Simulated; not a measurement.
# Rb2F2Cl2, PBEsol: a self-consistent calculation at fixed positions

Program: an electronic-structure code (development build), plane waves with its own PAW datasets. The cell is a known structure type with other elements put in, at an estimated volume. It was generated, and needn't be a real material.

## Input

Lengths are in Å, energies in eV and positions fractional. Keys for the starting density, mixing and convergence are left out.

```yaml
crystal:
  lattice:
    - [4.475146, 0.0, 0.0]
    - [0.0, 4.475146, 0.0]
    - [0.0, 0.0, 7.358391]
  atoms:
    - { symbol: Rb, position: [0.25, 0.25, 0.2049] }
    - { symbol: Rb, position: [0.75, 0.75, 0.7951] }
    - { symbol: F, position: [0.75, 0.25, 0.0] }
    - { symbol: F, position: [0.25, 0.75, 0.0] }
    - { symbol: Cl, position: [0.25, 0.25, 0.6472] }
    - { symbol: Cl, position: [0.75, 0.75, 0.3528] }
kpoints:
  mp_grid: { grid: [4, 4, 3], shift: [0.0, 0.0, 0.0] }
magnetization:
  spin_polarized: false
scf:
  occupations: { method: gaussian, width: 0.0337 }
  lower_state_search: "off"
hamiltonian:
  pseudopotentials: { kind: paw }
  xc: pbesol
basis:
  ecutwfc: 420
```

## Result

- Free energy: -10158.6978 eV per cell, -1693.1163 eV per atom (its zero depends on the PAW datasets)
- Energy extrapolated to zero smearing: -10158.6892 eV per cell
- Valence electrons: 46
- k-points at the start of the run: 12
- Spin: not polarised

Electrons near each atom are the smooth valence density's integral over a sphere (radii in Å: Rb 1.40, F 0.96, Cl 1.28). The spheres may overlap, only waves up to 11 Å⁻¹ are summed, and the values aren't ionic charges.

| Atom | Electrons |
|---|---|
| Rb 1 | 7.49 |
| Rb 2 | 7.49 |
| F 3 | 6.54 |
| F 4 | 6.54 |
| Cl 5 | 5.96 |
| Cl 6 | 5.96 |

Long-wave Fourier components of the smooth valence density, as its integral over the cell times exp(-iG·r), in electrons:

| h k l | d, Å | Re | Im |
|---|---|---|---|
| 0 0 1 | 7.358 | 10.4 | 0.00 |
| 0 1 1 | 3.824 | -3.17 | 0.00 |
| 0 1 -1 | 3.824 | 3.17 | 0.00 |
| 1 0 1 | 3.824 | -3.17 | 0.00 |
| 1 0 -1 | 3.824 | 3.17 | 0.00 |
| 0 0 2 | 3.679 | 0.79 | 0.00 |
| 1 1 0 | 3.164 | -5.06 | 0.00 |
| 1 -1 0 | 3.164 | 5.06 | 0.00 |
| 1 1 1 | 2.907 | 12.5 | 0.00 |
| 1 1 -1 | 2.907 | 12.5 | 0.00 |
| 1 -1 1 | 2.907 | -12.5 | 0.00 |
| 1 -1 -1 | 2.907 | -12.5 | 0.00 |
| 0 1 2 | 2.842 | -10.2 | 0.00 |
| 0 1 -2 | 2.842 | 10.2 | 0.00 |

This state isn't known to be the ground state.
